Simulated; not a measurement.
# SO4Zn, a composed functional: a self-consistent calculation at fixed positions

Program: an electronic-structure code (development build), plane waves with its own PAW datasets. The cell matches entry 1539120 of the Crystallography Open Database, at 0.987 times its volume per atom.

## Input

Lengths are in Å, energies in eV and positions fractional. Keys for the starting density, mixing and convergence are left out.

```yaml
crystal:
  lattice:
    - [0.0, 3.571911, 3.571911]
    - [3.571911, 0.0, 3.571911]
    - [3.571911, 3.571911, 0.0]
  atoms:
    - { symbol: S, position: [0.0, 0.0, 0.0] }
    - { symbol: O, position: [0.88, 0.88, 0.88] }
    - { symbol: O, position: [0.88, 0.88, 0.36] }
    - { symbol: O, position: [0.36, 0.88, 0.88] }
    - { symbol: O, position: [0.88, 0.36, 0.88] }
    - { symbol: Zn, position: [0.75, 0.75, 0.75] }
kpoints:
  mp_grid: { grid: [3, 3, 3], shift: [0, 0, 0] }
magnetization:
  spin_polarized: false
scf:
  occupations: { method: cold, width: 0.129 }
hamiltonian:
  pseudopotentials: { kind: paw }
  xc: { exchange: pbe, correlation: pbe, exx: { coeff: 0.084 } }
basis:
  ecutwfc: 420
```

## Result

The hybrid ran on the mesh above. Its free energy and density were then corrected to a 5×5×5 mesh, by adding the change that a PBE run showed between the two meshes.

- Free energy: -6484.3457 eV per cell, -1080.7243 eV per atom (its zero depends on the PAW datasets)
- Valence electrons: 42
- k-points at the start of the run: 4
- Spin: not polarised

Electrons near each atom are the smooth valence density's integral over a sphere (radii in Å: S 1.32, O 0.95, Zn 1.40). The spheres may overlap, only waves up to 11 Å⁻¹ are summed, and the values aren't ionic charges.

| Atom | Electrons |
|---|---|
| S 1 | 10.02 |
| O 2 | 6.16 |
| O 3 | 6.16 |
| O 4 | 6.16 |
| O 5 | 6.16 |
| Zn 6 | 15.63 |

Long-wave Fourier components of the smooth valence density, as its integral over the cell times exp(-iG·r), in electrons:

| h k l | d, Å | Re | Im |
|---|---|---|---|
| 0 0 1 | 4.125 | 11.5 | 16.3 |
| 0 1 0 | 4.125 | 11.5 | 16.3 |
| 1 0 0 | 4.125 | 11.5 | 16.3 |
| 1 1 1 | 4.125 | 11.5 | -16.3 |
| 0 1 1 | 3.572 | -4.95 | 0.00 |
| 1 0 1 | 3.572 | -4.95 | 0.00 |
| 1 1 0 | 3.572 | -4.95 | 0.00 |
| 0 1 -1 | 2.526 | 9.15 | 0.00 |
| 1 0 -1 | 2.526 | 9.15 | 0.00 |
| 1 1 2 | 2.526 | 9.15 | 0.00 |
| 1 2 1 | 2.526 | 9.15 | 0.00 |
| 1 -1 0 | 2.526 | 9.15 | 0.00 |
| 2 1 1 | 2.526 | 9.15 | 0.00 |
| 0 1 2 | 2.154 | -3.59 | -1.92 |

This state isn't known to be the ground state.
